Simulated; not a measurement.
# Si2Os2Ho, PBE: a self-consistent calculation at fixed positions

Program: an electronic-structure code (development build), plane waves with its own PAW datasets. The cell is strained, with displaced atoms. It was generated, and needn't be a real material.

## Input

Lengths are in Å, energies in eV and positions fractional. Keys for the starting density, mixing and convergence are left out.

```yaml
crystal:
  lattice:
    - [0.019441, 4.241096, 0.075573]
    - [4.102375, 0.019441, 0.075443]
    - [1.972501, 2.04171, -4.725184]
  atoms:
    - { symbol: Si, position: [0.494665, 0.442988, 0.216651] }
    - { symbol: Si, position: [0.636164, 0.624592, 0.772375] }
    - { symbol: Os, position: [0.764509, 0.212323, 0.458683] }
    - { symbol: Os, position: [0.283356, 0.736219, 0.486037] }
    - { symbol: Ho, position: [0.969372, 0.107371, 0.902483] }
kpoints:
  mp_grid: { grid: [5, 5, 4], shift: [0.0, 0.5, 0.0] }
magnetization:
  spin_polarized: false
scf:
  occupations: { method: fermi_dirac }
  lower_state_search: "off"
hamiltonian:
  pseudopotentials: { kind: paw }
  xc: pbe
basis:
  ecutwfc: 420
```

## Result

- Free energy: -35356.9032 eV per cell, -7071.3806 eV per atom (its zero depends on the PAW datasets)
- Energy extrapolated to zero smearing: -35356.5655 eV per cell
- Valence electrons: 61
- k-points at the start of the run: 51
- Spin: not polarised

Electrons near each atom are the smooth valence density's integral over a sphere (radii in Å: Si 1.40, Os 1.40, Ho 1.40). The spheres may overlap, only waves up to 11 Å⁻¹ are summed, and the values aren't ionic charges.

| Atom | Electrons |
|---|---|
| Si 1 | 4.82 |
| Si 2 | 4.09 |
| Os 3 | 15.21 |
| Os 4 | 15.10 |
| Ho 5 | 19.22 |

Long-wave Fourier components of the smooth valence density, as its integral over the cell times exp(-iG·r), in electrons:

| h k l | d, Å | Re | Im |
|---|---|---|---|
| 0 0 1 | 4.796 | -9.97 | 5.57 |
| 1 0 0 | 3.930 | 11.0 | 4.70 |
| 1 0 1 | 3.826 | 12.1 | 12.2 |
| 0 1 0 | 3.821 | 10.8 | -8.91 |
| 0 1 1 | 3.721 | 9.76 | -1.71 |
| 1 1 1 | 2.959 | -2.27 | -2.73 |
| 1 -1 0 | 2.935 | -6.32 | 15.3 |
| 1 0 -1 | 2.598 | 11.1 | -5.02 |
| 1 1 0 | 2.579 | 26.4 | -5.75 |
| 0 1 -1 | 2.567 | 3.97 | -11.7 |
| 1 0 2 | 2.510 | -0.86 | 10.7 |
| 1 -1 1 | 2.505 | 15.5 | 9.66 |
| 1 -1 -1 | 2.502 | 24.6 | -3.89 |
| 0 1 2 | 2.478 | 13.7 | 7.68 |

This state isn't known to be the ground state.
